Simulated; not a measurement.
# SrO, r2SCAN: a self-consistent calculation at fixed positions

Program: an electronic-structure code (development build), plane waves with its own PAW datasets. The cell is a known structure type with other elements put in, then strained and with its atoms displaced. It was generated, and needn't be a real material.

## Input

Lengths are in Å, energies in eV and positions fractional. Keys for the starting density, mixing and convergence are left out.

```yaml
crystal:
  lattice:
    - [-0.016891, 2.773064, 2.718674]
    - [2.739076, -0.031097, 2.73288]
    - [2.71341, 2.761604, -0.005431]
  atoms:
    - { symbol: Sr, position: [0.012393, 0.014254, 0.017096], spin: 0.5 }
    - { symbol: O, position: [0.491669, 0.533948, 0.514247], spin: 0.5 }
kpoints:
  mp_grid: { grid: [6, 6, 6], shift: [0.0, 0.0, 0.5] }
magnetization:
  spin_polarized: true
scf:
  occupations: { method: fermi_dirac, width: 0.057 }
hamiltonian:
  pseudopotentials: { kind: paw }
  xc: r2scan
basis:
  ecutwfc: 500
total_charge: -1.0
```

## Result

- Free energy: -4116.6762 eV per cell, -2058.3381 eV per atom (its zero depends on the PAW datasets)
- Energy extrapolated to zero smearing: -4116.6702 eV per cell
- Valence electrons: 17
- k-points at the start of the run: 108
- Spin: collinear, with every site's spin moment under 0.01 μB

Electrons near each atom are the smooth valence density's integral over a sphere (radii in Å: Sr 1.40, O 0.95). The spheres may overlap, only waves up to 11 Å⁻¹ are summed, and the values aren't ionic charges.

| Atom | Electrons |
|---|---|
| Sr 1 | 8.29 |
| O 2 | 5.63 |

Long-wave Fourier components of the smooth valence density, as its integral over the cell times exp(-iG·r), in electrons:

| h k l | d, Å | Re | Im |
|---|---|---|---|
| 0 1 0 | 3.201 | 0.34 | 0.56 |
| 1 0 0 | 3.179 | 0.21 | -0.64 |
| 0 0 1 | 3.161 | 0.20 | -0.11 |
| 1 1 1 | 3.153 | 0.16 | -0.16 |
| 1 0 1 | 2.783 | 8.45 | -0.93 |
| 0 1 1 | 2.734 | 8.10 | -2.08 |
| 1 1 0 | 2.728 | 8.23 | -1.36 |
| 1 -1 0 | 1.966 | 5.04 | 0.80 |
| 0 1 -1 | 1.955 | 5.06 | -0.32 |
| 2 1 1 | 1.941 | 4.82 | -1.30 |
| 1 1 2 | 1.935 | 4.66 | -1.74 |
| 1 2 1 | 1.934 | 4.53 | -2.03 |
| 1 0 -1 | 1.928 | 4.90 | 0.47 |
| 1 -1 1 | 1.683 | -0.84 | -0.52 |

This state isn't known to be the ground state.
